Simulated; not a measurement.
# Fe4Co2Si2, PBE: a self-consistent calculation at fixed positions

Program: an electronic-structure code (development build), plane waves with its own PAW datasets. The cell is a crystal's, with a point defect. It was generated, and needn't be a real material.

## Input

Lengths are in Å, energies in eV and positions fractional. Keys for the starting density, mixing and convergence are left out.

```yaml
crystal:
  lattice:
    - [-2.664015, -0.085008, 2.685764]
    - [2.737736, -0.034727, 2.759485]
    - [0.050281, 5.361747, -0.119734]
  atoms:
    - { symbol: Fe, position: [0.992276, 0.993734, 0.02549] }
    - { symbol: Co, position: [0.532336, 0.524743, 0.535008] }
    - { symbol: Co, position: [0.965554, 0.521965, 0.250982] }
    - { symbol: Fe, position: [0.503313, 0.985942, 0.734356] }
    - { symbol: Fe, position: [0.941165, 0.441049, 0.767851] }
    - { symbol: Fe, position: [0.458206, 0.013071, 0.255026] }
    - { symbol: Si, position: [0.981475, 0.920111, 0.486287] }
    - { symbol: Si, position: [0.532007, 0.443776, 0.944518] }
kpoints:
  mp_grid: { grid: [5, 5, 4], shift: [0.5, 0.5, 0.0] }
magnetization:
  spin_polarized: false
scf:
  occupations: { method: fermi_dirac }
  lower_state_search: "off"
hamiltonian:
  pseudopotentials: { kind: paw }
  xc: pbe
basis:
  ecutwfc: 420
```

## Result

- Free energy: -29442.0053 eV per cell, -3680.2507 eV per atom (its zero depends on the PAW datasets)
- Energy extrapolated to zero smearing: -29441.7647 eV per cell
- Valence electrons: 106
- k-points at the start of the run: 51
- Spin: not polarised

Electrons near each atom are the smooth valence density's integral over a sphere (radii in Å: Fe 1.40, Co 1.39, Si 1.40). The spheres may overlap, only waves up to 11 Å⁻¹ are summed, and the values aren't ionic charges.

| Atom | Electrons |
|---|---|
| Fe 1 | 16.74 |
| Co 2 | 18.16 |
| Co 3 | 17.67 |
| Fe 4 | 17.03 |
| Fe 5 | 17.32 |
| Fe 6 | 16.62 |
| Si 7 | 4.70 |
| Si 8 | 5.29 |

Long-wave Fourier components of the smooth valence density, as the integral over the cell of the density times exp(-iG·r), in electrons:

| h k l | d, Å | Re | Im |
|---|---|---|---|
| 0 0 1 | 5.357 | -1.39 | 0.57 |
| 0 1 0 | 3.887 | -1.29 | 0.26 |
| 1 0 0 | 3.780 | -0.46 | 8.69 |
| 0 1 -1 | 3.173 | 15.3 | 0.23 |
| 1 0 -1 | 3.156 | 29.7 | 6.01 |
| 0 1 1 | 3.119 | 23.1 | -6.46 |
| 1 0 1 | 3.025 | 18.7 | -8.43 |
| 1 1 0 | 2.720 | -17.9 | -13.6 |
| 1 -1 0 | 2.700 | -18.8 | -7.98 |
| 0 0 2 | 2.679 | -21.3 | -6.59 |
| 1 1 -1 | 2.470 | -5.55 | -0.78 |
| 1 -1 -1 | 2.430 | 7.21 | -0.41 |
| 1 -1 1 | 2.392 | -8.94 | 1.51 |
| 1 1 1 | 2.383 | 5.89 | 8.26 |

This state isn't known to be the ground state. Spin polarisation was switched off, and a magnetic state may lie much lower.
